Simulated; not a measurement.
# Pb3Yb, PBE: a self-consistent calculation at fixed positions

Program: an electronic-structure code (development build), plane waves with its own PAW datasets. The cell is strained, with displaced atoms. It was generated, and needn't be a real material.

## Input

Lengths are in Å, energies in eV and positions fractional. Keys for the starting density, mixing and convergence are left out.

```yaml
crystal:
  lattice:
    - [4.796813, 0.032837, 0.076626]
    - [0.032837, 4.870964, 0.003961]
    - [0.076626, 0.003961, 4.888977]
  atoms:
    - { symbol: Pb, position: [0.934052, 0.473109, 0.517695] }
    - { symbol: Pb, position: [0.506865, 0.956882, 0.506668] }
    - { symbol: Pb, position: [0.459394, 0.52393, 0.933411] }
    - { symbol: Yb, position: [0.108018, 0.107177, 0.977492] }
kpoints:
  mp_grid: { grid: [4, 4, 4], shift: [0.5, 0.0, 0.0] }
magnetization:
  spin_polarized: false
scf:
  occupations: { method: fermi_dirac }
  lower_state_search: "off"
hamiltonian:
  pseudopotentials: { kind: paw }
  xc: pbe
basis:
  ecutwfc: 420
```

## Result

- Free energy: -49513.8545 eV per cell, -12378.4636 eV per atom (its zero depends on the PAW datasets)
- Energy extrapolated to zero smearing: -49513.8178 eV per cell
- Valence electrons: 66
- k-points at the start of the run: 32
- Spin: not polarised

Electrons near each atom are the smooth valence density's integral over a sphere (radii in Å: Pb 1.40, Yb 1.40). The spheres may overlap, only waves up to 11 Å⁻¹ are summed, and the values aren't ionic charges.

| Atom | Electrons |
|---|---|
| Pb 1 | 12.11 |
| Pb 2 | 12.10 |
| Pb 3 | 12.20 |
| Yb 4 | 22.18 |

Long-wave Fourier components of the smooth valence density, as its integral over the cell times exp(-iG·r), in electrons:

| h k l | d, Å | Re | Im |
|---|---|---|---|
| 0 0 1 | 4.887 | 8.47 | 8.87 |
| 0 1 0 | 4.871 | 4.93 | -10.0 |
| 1 0 0 | 4.795 | 4.47 | -10.6 |
| 1 0 1 | 3.478 | 8.89 | -17.8 |
| 0 1 1 | 3.452 | 7.20 | -12.7 |
| 0 1 -1 | 3.448 | 4.91 | -8.60 |
| 1 1 0 | 3.440 | -3.26 | -23.0 |
| 1 -1 0 | 3.394 | 9.08 | 3.79 |
| 1 0 -1 | 3.370 | 4.69 | -15.7 |
| 1 1 1 | 2.845 | 24.9 | -6.89 |
| 1 -1 1 | 2.816 | 33.8 | 5.76 |
| 1 1 -1 | 2.782 | 19.5 | -11.5 |
| 1 -1 -1 | 2.760 | 35.2 | -1.82 |
| 0 0 2 | 2.444 | 29.1 | 6.64 |

This state isn't known to be the ground state.
